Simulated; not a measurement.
# NbSn3, HSE06: a self-consistent calculation at fixed positions

Program: an electronic-structure code (development build), plane waves with its own PAW datasets. The cell is a known structure type with other elements put in, then strained and with its atoms displaced. It was generated, and needn't be a real material.

## Input

Lengths are in Å, energies in eV and positions fractional. Keys for the starting density, mixing and convergence are left out.

```yaml
crystal:
  lattice:
    - [0.067845, 4.138936, 0.034587]
    - [4.111531, 0.067845, 0.07044]
    - [2.008147, 2.063353, -4.751128]
  atoms:
    - { symbol: Nb, position: [0.999475, 0.017831, 0.965303] }
    - { symbol: Sn, position: [0.4368, 0.437188, 0.998077] }
    - { symbol: Sn, position: [0.238559, 0.717361, 0.512702] }
    - { symbol: Sn, position: [0.739443, 0.257661, 0.483247] }
kpoints:
  mp_grid: { grid: [3, 3, 3], shift: [0, 0, 0] }
magnetization:
  spin_polarized: false
scf:
  occupations: { method: fermi_dirac, width: 0.0466 }
hamiltonian:
  pseudopotentials: { kind: paw }
  xc: hse06
basis:
  ecutwfc: 420
```

## Result

The hybrid ran on the mesh above. Its free energy and density were then corrected to a 5×5×4 mesh, by adding the change that a PBE run showed between the two meshes.

- Free energy: -22637.1813 eV per cell, -5659.2953 eV per atom (its zero depends on the PAW datasets)
- Valence electrons: 55
- k-points at the start of the run: 14
- Spin: not polarised

Electrons near each atom are the smooth valence density's integral over a sphere (radii in Å: Nb 1.40, Sn 1.40). The spheres may overlap, only waves up to 11 Å⁻¹ are summed, and the values aren't ionic charges.

| Atom | Electrons |
|---|---|
| Nb 1 | 11.31 |
| Sn 2 | 12.51 |
| Sn 3 | 12.44 |
| Sn 4 | 12.43 |

Long-wave Fourier components of the smooth valence density, as its integral over the cell times exp(-iG·r), in electrons:

| h k l | d, Å | Re | Im |
|---|---|---|---|
| 0 0 1 | 4.801 | -1.27 | 2.01 |
| 0 1 0 | 3.824 | -3.01 | -4.95 |
| 1 0 0 | 3.821 | -0.45 | -3.78 |
| 1 0 1 | 3.778 | 1.07 | -1.87 |
| 0 1 1 | 3.732 | 0.13 | -2.90 |
| 1 1 1 | 2.963 | -3.77 | 3.88 |
| 1 -1 0 | 2.869 | -1.41 | 0.92 |
| 0 1 -1 | 2.567 | 1.68 | -4.30 |
| 1 1 0 | 2.563 | 24.2 | 6.37 |
| 1 0 -1 | 2.551 | -2.54 | -3.94 |
| 1 0 2 | 2.512 | -3.96 | -0.81 |
| 0 1 2 | 2.485 | -0.48 | -1.06 |
| 1 1 2 | 2.482 | 23.0 | 8.92 |
| 1 -1 1 | 2.476 | 24.9 | 1.89 |

This state isn't known to be the ground state.
